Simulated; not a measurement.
# BaHSiGaRbTiO3, PBE: a self-consistent calculation at fixed positions

Program: an electronic-structure code (development build), plane waves with its own PAW datasets. The cell is a stack of two films. It was generated, and needn't be a real material.

## Input

Lengths are in Å, energies in eV and positions fractional. Keys for the starting density, mixing and convergence are left out.

```yaml
crystal:
  lattice:
    - [4.159477, -6.2e-05, -0.066326]
    - [-7.1e-05, 4.666417, 0.151786]
    - [-0.132369, 0.262567, 8.307486]
  atoms:
    - { symbol: Ba, position: [0.85716, 0.535929, 0.260416] }
    - { symbol: H, position: [0.383173, 0.665094, 0.431389] }
    - { symbol: Si, position: [0.377937, 0.078167, 0.093107] }
    - { symbol: Ga, position: [0.376101, 0.00507, 0.43301] }
    - { symbol: Rb, position: [0.489385, 0.196046, 0.669547] }
    - { symbol: Ti, position: [0.980605, 0.672343, 0.873196] }
    - { symbol: O, position: [0.984536, 0.25386, 0.877904] }
    - { symbol: O, position: [0.978115, 0.72464, 0.65848] }
    - { symbol: O, position: [0.483042, 0.709779, 0.868774] }
kpoints:
  mp_grid: { grid: [4, 4, 2], shift: [0.0, 0.0, 0.5] }
magnetization:
  spin_polarized: false
scf:
  occupations: { method: fermi_dirac }
  lower_state_search: "off"
hamiltonian:
  pseudopotentials: { kind: paw }
  xc: pbe
basis:
  ecutwfc: 420
```

## Result

- Free energy: -17852.8340 eV per cell, -1983.6482 eV per atom (its zero depends on the PAW datasets)
- Energy extrapolated to zero smearing: -17852.7809 eV per cell
- Valence electrons: 67
- k-points at the start of the run: 16
- Spin: not polarised

Electrons near each atom are the smooth valence density's integral over a sphere (radii in Å: Ba 1.40, H 0.66, Si 1.40, Ga 1.40, Rb 1.40, Ti 1.40, O 0.95). The spheres may overlap, only waves up to 11 Å⁻¹ are summed, and the values aren't ionic charges.

| Atom | Electrons |
|---|---|
| Ba 1 | 7.39 |
| H 2 | 0.71 |
| Si 3 | 2.80 |
| Ga 4 | 12.23 |
| Rb 5 | 7.65 |
| Ti 6 | 11.52 |
| O 7 | 5.54 |
| O 8 | 5.60 |
| O 9 | 5.57 |

Long-wave Fourier components of the smooth valence density, as its integral over the cell times exp(-iG·r), in electrons:

| h k l | d, Å | Re | Im |
|---|---|---|---|
| 0 0 1 | 8.291 | -0.94 | 12.3 |
| 0 1 0 | 4.659 | 1.94 | 8.15 |
| 0 1 1 | 4.178 | -16.2 | 0.76 |
| 1 0 0 | 4.158 | 2.00 | -3.73 |
| 0 0 2 | 4.146 | -2.90 | 16.9 |
| 0 1 -1 | 3.955 | -7.09 | 6.66 |
| 1 0 -1 | 3.765 | 12.7 | 0.02 |
| 1 0 1 | 3.670 | 10.5 | 12.4 |
| 0 1 2 | 3.201 | 3.02 | -1.39 |
| 1 1 0 | 3.105 | -15.1 | -3.32 |
| 1 -1 0 | 3.100 | -12.1 | -16.7 |
| 0 1 -2 | 3.003 | 15.2 | -1.23 |
| 1 0 -2 | 2.984 | -9.95 | -9.67 |
| 1 -1 -1 | 2.969 | 4.72 | 9.24 |

This state isn't known to be the ground state.
